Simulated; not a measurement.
# PCuGa, r2SCAN: a self-consistent calculation at fixed positions

Program: an electronic-structure code (development build), plane waves with its own PAW datasets. The cell is a known structure type with other elements put in, at an estimated volume. It was generated, and needn't be a real material.

## Input

Lengths are in Å, energies in eV and positions fractional. Keys for the starting density, mixing and convergence are left out.

```yaml
crystal:
  lattice:
    - [1.862864, 3.226575, 0.0]
    - [-1.862864, 3.226575, 0.0]
    - [0.0, 0.0, 6.041191]
  atoms:
    - { symbol: P, position: [0.3333, 0.3334, 0.226] }
    - { symbol: Cu, position: [0.3333, 0.3334, 0.631] }
    - { symbol: Ga, position: [0.0, 0.0, 0.0] }
kpoints:
  mp_grid: { grid: [6, 6, 3], shift: [0.0, 0.0, 0.0] }
magnetization:
  spin_polarized: false
scf:
  occupations: { method: fermi_dirac }
  lower_state_search: "off"
hamiltonian:
  pseudopotentials: { kind: paw }
  xc: r2scan
basis:
  ecutwfc: 500
```

## Result

- Free energy: -11178.8306 eV per cell, -3726.2769 eV per atom (its zero depends on the PAW datasets)
- Energy extrapolated to zero smearing: -11178.7871 eV per cell
- Valence electrons: 37
- k-points at the start of the run: 34
- Spin: not polarised

Electrons near each atom are the smooth valence density's integral over a sphere (radii in Å: P 1.39, Cu 1.40, Ga 1.40). The spheres may overlap, only waves up to 11 Å⁻¹ are summed, and the values aren't ionic charges.

| Atom | Electrons |
|---|---|
| P 1 | 4.25 |
| Cu 2 | 18.05 |
| Ga 3 | 11.86 |

Long-wave Fourier components of the smooth valence density, as its integral over the cell times exp(-iG·r), in electrons:

| h k l | d, Å | Re | Im |
|---|---|---|---|
| 0 0 1 | 6.041 | 0.22 | 9.03 |
| 0 1 0 | 3.227 | 0.91 | -14.7 |
| 1 1 0 | 3.227 | 0.92 | 14.7 |
| 1 0 0 | 3.227 | 0.92 | -14.7 |
| 0 0 2 | 3.021 | 6.32 | -15.1 |
| 0 1 1 | 2.846 | 21.2 | 3.73 |
| 0 1 -1 | 2.846 | 5.77 | 12.6 |
| 1 0 1 | 2.846 | 21.2 | 3.74 |
| 1 0 -1 | 2.846 | 5.76 | 12.6 |
| 1 1 1 | 2.846 | 5.76 | -12.6 |
| 1 1 -1 | 2.846 | 21.2 | -3.74 |
| 0 1 2 | 2.205 | -2.64 | 7.44 |
| 0 1 -2 | 2.205 | 18.9 | -5.02 |
| 1 0 2 | 2.205 | -2.64 | 7.44 |

This state isn't known to be the ground state.
